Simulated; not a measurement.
# MnNi, LDA: a self-consistent calculation at fixed positions

Program: an electronic-structure code (development build), plane waves with its own PAW datasets. The cell is a known structure type with other elements put in, at an estimated volume. It was generated, and needn't be a real material.

## Input

Lengths are in Å, energies in eV and positions fractional. Keys for the starting density, mixing and convergence are left out.

```yaml
crystal:
  lattice:
    - [3.67363816, 1.83681908, 1.83681908]
    - [1.83681908, 3.67363816, 1.83681908]
    - [1.83681908, 1.83681908, 3.67363816]
  atoms:
    - { symbol: Mn, position: [0.0, 0.0, 0.0], spin: 2.5, spin_axis: [0.0, 0.0, 1.0] }
    - { symbol: Ni, position: [0.5, 0.5, 0.5], spin: 1.11, spin_axis: [0.86603, 0.0, -0.5] }
kpoints:
  mp_grid: { grid: [8, 8, 8], shift: [0.5, 0.5, 0.5] }
magnetization:
  noncollinear: true
  spin_orbit: false
scf:
  occupations: { method: fermi_dirac }
hamiltonian:
  pseudopotentials: { kind: paw }
  xc: lda
basis:
  ecutwfc: 420
```

## Result

The moments were held by a constraint that the input above leaves out: spin_locking {"lock_directions": true}.

- Free energy: -9613.9528 eV per cell, -4806.9764 eV per atom (its zero depends on the PAW datasets)
- Energy extrapolated to zero smearing: -9613.8873 eV per cell
- Valence electrons: 33
- k-points at the start of the run: 60
- Spin: spinor wavefunctions
- Total spin moment of the cell: about (0.0, 0.0, 1.8) μB

Electrons near each atom are the smooth valence density's integral over a sphere (radii in Å: Mn 1.40, Ni 1.38). The spheres may overlap, only waves up to 11 Å⁻¹ are summed, and the values aren't ionic charges. The spin moments are the program's own, under a smooth weight round each atom that overlaps its neighbours', so an atom can show some of a neighbour's spin and they needn't add up to the total.

| Atom | Electrons | Spin moment (x, y, z), μB |
|---|---|---|
| Mn 1 | 14.68 | 0.00, 0.00, 1.68 |
| Ni 2 | 17.73 | 0.00, 0.00, 0.04 |

Long-wave Fourier components of the smooth valence density, as the integral over the cell of the density times exp(-iG·r), in electrons:

| h k l | d, Å | Re | Im |
|---|---|---|---|
| 1 1 1 | 4.242 | -3.19 | 0.00 |
| 0 0 1 | 2.215 | -3.10 | 0.00 |
| 0 1 0 | 2.215 | -3.10 | 0.00 |
| 1 0 0 | 2.215 | -3.10 | 0.00 |
| 0 1 1 | 2.121 | 18.8 | 0.00 |
| 1 0 1 | 2.121 | 18.8 | 0.00 |
| 1 1 0 | 2.121 | 18.8 | 0.00 |
| 2 2 2 | 2.121 | 18.8 | 0.00 |
| 1 2 1 | 1.837 | 16.5 | 0.00 |
| 1 1 2 | 1.837 | 16.5 | 0.00 |
| 2 1 1 | 1.837 | 16.5 | 0.00 |
| 1 2 2 | 1.686 | -2.77 | 0.00 |
| 2 1 2 | 1.686 | -2.77 | 0.00 |
| 2 2 1 | 1.686 | -2.77 | 0.00 |
